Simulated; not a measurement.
# Na4Ag2K2, a composed functional: a self-consistent calculation at fixed positions

Program: an electronic-structure code (development build), plane waves with its own PAW datasets. The cell is a known structure type with other elements put in, then strained and with its atoms displaced. It was generated, and needn't be a real material.

## Input

Lengths are in Å, energies in eV and positions fractional. Keys for the starting density, mixing and convergence are left out.

```yaml
crystal:
  lattice:
    - [4.763167, 4.092014, 0.168662]
    - [4.750859, -4.077544, -0.031051]
    - [-0.085495, -0.145887, -5.856753]
  atoms:
    - { symbol: Na, position: [0.661145, 0.995754, 0.749876] }
    - { symbol: Na, position: [0.315067, 0.022071, 0.236332] }
    - { symbol: Na, position: [0.97349, 0.666103, 0.239773] }
    - { symbol: Na, position: [0.026012, 0.320504, 0.755852] }
    - { symbol: Ag, position: [0.49093, 0.496261, 0.022106] }
    - { symbol: Ag, position: [0.504591, 0.49764, 0.48905] }
    - { symbol: K, position: [0.208347, 0.764626, 0.753936] }
    - { symbol: K, position: [0.791599, 0.216696, 0.267462] }
kpoints:
  mp_grid: { grid: [3, 3, 3], shift: [0.0, 0.5, 0.5] }
magnetization:
  spin_polarized: false
scf:
  occupations: { method: gaussian, width: 0.0589 }
  lower_state_search: "off"
hamiltonian:
  pseudopotentials: { kind: paw }
  xc: { exchange: b88, correlation: lyp }
basis:
  ecutwfc: 420
```

## Result

- Free energy: -24253.6520 eV per cell, -3031.7065 eV per atom (its zero depends on the PAW datasets)
- Energy extrapolated to zero smearing: -24253.6475 eV per cell
- Valence electrons: 92
- k-points at the start of the run: 14
- Spin: not polarised

Electrons near each atom are the smooth valence density's integral over a sphere (radii in Å: Na 1.40, Ag 1.40, K 1.40). The spheres may overlap, only waves up to 11 Å⁻¹ are summed, and the values aren't ionic charges.

| Atom | Electrons |
|---|---|
| Na 1 | 8.27 |
| Na 2 | 8.28 |
| Na 3 | 8.28 |
| Na 4 | 8.29 |
| Ag 5 | 18.07 |
| Ag 6 | 18.05 |
| K 7 | 7.98 |
| K 8 | 8.00 |

Long-wave Fourier components of the smooth valence density, as its integral over the cell times exp(-iG·r), in electrons:

| h k l | d, Å | Re | Im |
|---|---|---|---|
| 1 0 0 | 6.200 | -22.0 | -1.02 |
| 0 1 0 | 6.188 | -23.6 | -1.76 |
| 0 0 1 | 5.850 | 0.76 | -3.41 |
| 1 1 0 | 4.755 | 28.0 | 1.29 |
| 1 0 -1 | 4.380 | -1.04 | -4.97 |
| 0 1 1 | 4.291 | -0.37 | 3.89 |
| 0 1 -1 | 4.212 | 0.85 | -2.30 |
| 1 0 1 | 4.140 | 1.80 | -0.49 |
| 1 -1 0 | 4.081 | 8.67 | -0.07 |
| 1 1 -1 | 3.743 | 0.43 | 3.80 |
| 1 1 1 | 3.639 | -3.20 | -1.72 |
| 1 -1 -1 | 3.427 | 21.3 | 4.28 |
| 1 -1 1 | 3.272 | -21.1 | -4.20 |
| 2 0 0 | 3.100 | 21.9 | -0.38 |

This state isn't known to be the ground state.
